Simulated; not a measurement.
# SnCeAu, LDA: a self-consistent calculation at fixed positions

Program: an electronic-structure code (development build), plane waves with its own PAW datasets. The cell is a known structure type with other elements put in, then strained and with its atoms displaced. It was generated, and needn't be a real material.

## Input

Lengths are in Å, energies in eV and positions fractional. Keys for the starting density, mixing and convergence are left out.

```yaml
crystal:
  lattice:
    - [-0.021231, 3.418863, 3.330734]
    - [3.466483, -0.05139, 3.360893]
    - [3.42297, 3.405509, -0.007878]
  atoms:
    - { symbol: Sn, position: [0.520758, 0.498217, 0.464164] }
    - { symbol: Ce, position: [0.994485, 0.039573, 0.015636] }
    - { symbol: Au, position: [0.253789, 0.210758, 0.282456] }
kpoints:
  mp_grid: { grid: [5, 5, 5], shift: [0.0, 0.0, 0.0] }
magnetization:
  spin_polarized: false
scf:
  occupations: { method: fermi_dirac, width: 0.0367 }
  lower_state_search: "off"
hamiltonian:
  pseudopotentials: { kind: paw }
  xc: lda
basis:
  ecutwfc: 420
```

## Result

- Free energy: -25143.6832 eV per cell, -8381.2277 eV per atom (its zero depends on the PAW datasets)
- Energy extrapolated to zero smearing: -25143.6639 eV per cell
- Valence electrons: 45
- k-points at the start of the run: 63
- Spin: not polarised

Electrons near each atom are the smooth valence density's integral over a sphere (radii in Å: Sn 1.40, Ce 1.40, Au 1.40). The spheres may overlap, only waves up to 11 Å⁻¹ are summed, and the values aren't ionic charges.

| Atom | Electrons |
|---|---|
| Sn 1 | 12.33 |
| Ce 2 | 9.39 |
| Au 3 | 18.03 |

Long-wave Fourier components of the smooth valence density, as the integral over the cell of the density times exp(-iG·r), in electrons:

| h k l | d, Å | Re | Im |
|---|---|---|---|
| 0 1 0 | 3.989 | -0.03 | -15.7 |
| 1 0 0 | 3.942 | -3.62 | -12.7 |
| 0 0 1 | 3.923 | -6.00 | -16.7 |
| 1 1 1 | 3.911 | -3.94 | 11.1 |
| 0 1 1 | 3.455 | 1.09 | -0.35 |
| 1 0 1 | 3.437 | 1.95 | 3.44 |
| 1 1 0 | 3.349 | 1.65 | -5.04 |
| 1 -1 0 | 2.460 | 18.7 | -2.63 |
| 1 1 2 | 2.414 | 17.9 | -0.72 |
| 1 2 1 | 2.413 | 17.8 | 1.67 |
| 0 1 -1 | 2.412 | 17.6 | 2.21 |
| 1 0 -1 | 2.397 | 17.9 | -0.23 |
| 2 1 1 | 2.386 | 18.2 | -0.95 |
| 0 2 1 | 2.093 | -5.95 | 4.72 |

This state isn't known to be the ground state. Spin polarisation was switched off, and a magnetic state may lie much lower.
